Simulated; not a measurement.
# S2TlCo2, revPBE with spin-orbit coupling: a self-consistent calculation at fixed positions

Program: an electronic-structure code (development build), plane waves with its own PAW datasets. The cell is strained, with displaced atoms. It was generated, and needn't be a real material.

## Input

Lengths are in Å, energies in eV and positions fractional. Keys for the starting density, mixing and convergence are left out.

```yaml
crystal:
  lattice:
    - [0.004917, 3.877544, 0.030512]
    - [3.861077, 0.004917, 0.064665]
    - [1.821021, 1.888395, -6.644089]
  atoms:
    - { symbol: S, position: [0.352378, 0.358013, 0.287174] }
    - { symbol: S, position: [0.644483, 0.663837, 0.689841] }
    - { symbol: Tl, position: [0.977825, 0.015957, 0.002341] }
    - { symbol: Co, position: [0.763617, 0.256964, 0.502557] }
    - { symbol: Co, position: [0.259562, 0.792565, 0.486935] }
kpoints:
  mp_grid: { grid: [5, 5, 3], shift: [0.0, 0.0, 0.0] }
magnetization:
  noncollinear: true
  spin_orbit: true
scf:
  occupations: { method: gaussian, width: 0.0108 }
hamiltonian:
  pseudopotentials: { kind: paw_fr }
  xc: revpbe
basis:
  ecutwfc: 420
```

## Result

- Free energy: -23560.2336 eV per cell, -4712.0467 eV per atom (its zero depends on the PAW datasets)
- Energy extrapolated to zero smearing: -23560.2333 eV per cell
- Valence electrons: 59
- k-points at the start of the run: 38
- Spin: spinor wavefunctions, with every site's spin moment under 0.01 μB

Electrons near each atom are the smooth valence density's integral over a sphere (radii in Å: S 1.32, Tl 1.40, Co 1.39). The spheres may overlap, only waves up to 11 Å⁻¹ are summed, and the values aren't ionic charges.

| Atom | Electrons |
|---|---|
| S 1 | 5.34 |
| S 2 | 5.38 |
| Tl 3 | 11.16 |
| Co 4 | 16.68 |
| Co 5 | 16.68 |

Long-wave Fourier components of the smooth valence density, as the integral over the cell of the density times exp(-iG·r), in electrons:

| h k l | d, Å | Re | Im |
|---|---|---|---|
| 0 0 1 | 6.688 | -23.5 | -1.43 |
| 0 1 0 | 3.742 | 7.41 | -1.05 |
| 1 0 0 | 3.740 | 4.41 | 1.10 |
| 1 0 1 | 3.708 | 2.60 | 0.78 |
| 0 1 1 | 3.676 | 2.31 | -0.74 |
| 0 0 2 | 3.344 | 29.0 | 0.78 |
| 0 1 -1 | 2.968 | 7.60 | -0.51 |
| 1 0 -1 | 2.949 | 12.3 | 0.65 |
| 1 0 2 | 2.903 | 13.9 | 1.42 |
| 0 1 2 | 2.871 | 11.3 | -0.53 |
| 1 1 1 | 2.738 | -12.9 | 4.88 |
| 1 -1 0 | 2.732 | -13.3 | -0.15 |
| 1 1 0 | 2.566 | 26.9 | -4.93 |
| 1 -1 1 | 2.541 | 26.7 | 3.69 |

A later search on this cell and these settings reached a state 54 meV per atom lower, so the state above isn't the ground state.
